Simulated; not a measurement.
# Ti2O4, RPBE +U: a self-consistent calculation at fixed positions

Program: an electronic-structure code (development build), plane waves with its own PAW datasets. The cell is strained, with displaced atoms. It was generated, and needn't be a real material.

## Input

Lengths are in Å, energies in eV and positions fractional. Keys for the starting density, mixing and convergence are left out.

```yaml
crystal:
  lattice:
    - [-1.83875421, 1.82092153, 4.62258664]
    - [1.84168701, -1.87784138, 4.64637665]
    - [1.84180833, 1.8808955, -4.64521093]
  atoms:
    - { symbol: Ti, position: [0.99905566, 0.9867174, 0.99123306] }
    - { symbol: Ti, position: [0.74452075, 0.25405031, 0.48807627] }
    - { symbol: O, position: [0.16652603, 0.15028543, 0.96379093] }
    - { symbol: O, position: [0.91659356, 0.4537899, 0.50180779] }
    - { symbol: O, position: [0.57813035, 0.06346633, 0.4997961] }
    - { symbol: O, position: [0.78792007, 0.84601088, 0.97861156] }
kpoints:
  mp_grid: { grid: [5, 5, 7], shift: [0.5, 0.0, 0.5] }
magnetization:
  spin_polarized: true
  magnetic_field: 358.56
scf:
  occupations: { method: fermi_dirac, width: 0.0204 }
hamiltonian:
  pseudopotentials: { kind: paw }
  xc: rpbe
  hubbard:
    projectors: all-electron-ortho-atomic
    sites: [{ species: Ti, l: d, u_eff: 2.83 }]
basis:
  ecutwfc: 420
```

## Result

- Free energy: -7281.2717 eV per cell, -1213.5453 eV per atom (its zero depends on the PAW datasets)
- Energy extrapolated to zero smearing: -7281.2717 eV per cell
- Valence electrons: 48
- k-points at the start of the run: 88
- Spin: collinear, with every site's spin moment under 0.01 μB

Electrons near each atom are the smooth valence density's integral over a sphere (radii in Å: Ti 1.40, O 0.95). The spheres may overlap, only waves up to 11 Å⁻¹ are summed, and the values aren't ionic charges.

| Atom | Electrons |
|---|---|
| Ti 1 | 14.01 |
| Ti 2 | 13.25 |
| O 3 | 5.99 |
| O 4 | 6.05 |
| O 5 | 5.96 |
| O 6 | 6.11 |

Long-wave Fourier components of the smooth valence density, as its integral over the cell times exp(-iG·r), in electrons:

| h k l | d, Å | Re | Im |
|---|---|---|---|
| 1 1 -1 | 4.634 | 0.83 | 0.82 |
| 0 1 -1 | 3.452 | 14.1 | 10.6 |
| 0 1 0 | 3.424 | 13.1 | -10.4 |
| 1 0 0 | 3.423 | 11.1 | 13.2 |
| 1 0 -1 | 3.422 | 10.9 | -13.2 |
| 0 0 1 | 2.613 | -0.12 | 1.41 |
| 1 -1 0 | 2.609 | -0.16 | -0.42 |
| 1 2 -2 | 2.386 | -2.05 | 3.25 |
| 1 2 -1 | 2.368 | -1.92 | -0.47 |
| 2 1 -2 | 2.366 | -0.90 | -1.30 |
| 2 1 -1 | 2.358 | -1.61 | 1.04 |
| 2 2 -2 | 2.317 | 7.75 | -0.16 |
| 1 1 -2 | 2.284 | 2.10 | 0.14 |
| 0 2 -1 | 2.282 | 2.92 | 0.96 |

This state isn't known to be the ground state.
